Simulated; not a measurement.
# O8Nb2Si2, PBE: a self-consistent calculation at fixed positions

Program: an electronic-structure code (development build), plane waves with its own PAW datasets. The cell is a known structure type with other elements put in, then strained and with its atoms displaced. It was generated, and needn't be a real material.

## Input

Lengths are in Å, energies in eV and positions fractional. Keys for the starting density, mixing and convergence are left out.

```yaml
crystal:
  lattice:
    - [-3.286332, 3.095593, 2.94323]
    - [3.179565, -3.182689, 2.920953]
    - [3.199835, 3.096193, -3.041868]
  atoms:
    - { symbol: O, position: [0.509446, 0.317489, 0.182756] }
    - { symbol: O, position: [0.044556, 0.390076, 0.314994] }
    - { symbol: O, position: [0.138265, 0.315794, 0.836915] }
    - { symbol: O, position: [0.053984, 0.711357, 0.646338] }
    - { symbol: O, position: [0.276116, 0.928167, 0.339768] }
    - { symbol: O, position: [0.675689, 0.493193, 0.825481] }
    - { symbol: O, position: [0.599663, 0.945915, 0.67667] }
    - { symbol: O, position: [0.678285, 0.847303, 0.165352] }
    - { symbol: Nb, position: [0.015368, 0.010115, 0.013711] }
    - { symbol: Nb, position: [0.742019, 0.266228, 0.489917] }
    - { symbol: Si, position: [0.479081, 0.478471, 0.007173] }
    - { symbol: Si, position: [0.24247, 0.745153, 0.486205] }
kpoints:
  mp_grid: { grid: [4, 4, 4], shift: [0.0, 0.5, 0.0] }
magnetization:
  spin_polarized: false
scf:
  occupations: { method: fermi_dirac }
  lower_state_search: "off"
hamiltonian:
  pseudopotentials: { kind: paw }
  xc: pbe
basis:
  ecutwfc: 420
```

## Result

- Free energy: -14919.1830 eV per cell, -1243.2652 eV per atom (its zero depends on the PAW datasets)
- Energy extrapolated to zero smearing: -14919.0943 eV per cell
- Valence electrons: 82
- k-points at the start of the run: 32
- Spin: not polarised

Electrons near each atom are the smooth valence density's integral over a sphere (radii in Å: O 0.95, Nb 1.40, Si 1.40). The spheres may overlap, only waves up to 11 Å⁻¹ are summed, and the values aren't ionic charges.

| Atom | Electrons |
|---|---|
| O 1 | 6.14 |
| O 2 | 6.02 |
| O 3 | 6.07 |
| O 4 | 6.02 |
| O 5 | 6.11 |
| O 6 | 5.87 |
| O 7 | 6.00 |
| O 8 | 5.92 |
| Nb 9 | 11.52 |
| Nb 10 | 12.02 |
| Si 11 | 9.38 |
| Si 12 | 10.24 |

Long-wave Fourier components of the smooth valence density, as its integral over the cell times exp(-iG·r), in electrons:

| h k l | d, Å | Re | Im |
|---|---|---|---|
| 1 -1 0 | 4.504 | -2.93 | -2.08 |
| 1 0 -1 | 4.397 | 5.33 | -5.61 |
| 0 0 1 | 4.378 | -0.49 | -2.10 |
| 0 1 -1 | 4.323 | 6.36 | 4.58 |
| 0 1 0 | 4.234 | 3.96 | -7.44 |
| 1 0 0 | 4.189 | 4.99 | 6.28 |
| 1 -1 -1 | 3.187 | 25.7 | 2.40 |
| 1 -1 1 | 3.094 | 24.2 | 2.65 |
| 1 1 -1 | 2.929 | 1.19 | 0.49 |
| 2 -1 -1 | 2.595 | -2.78 | -2.88 |
| 1 0 -2 | 2.575 | -0.96 | -2.62 |
| 1 -2 0 | 2.555 | -0.02 | 3.61 |
| 1 -2 1 | 2.549 | -3.84 | -3.90 |
| 0 1 -2 | 2.535 | -3.37 | 3.99 |

This state isn't known to be the ground state.
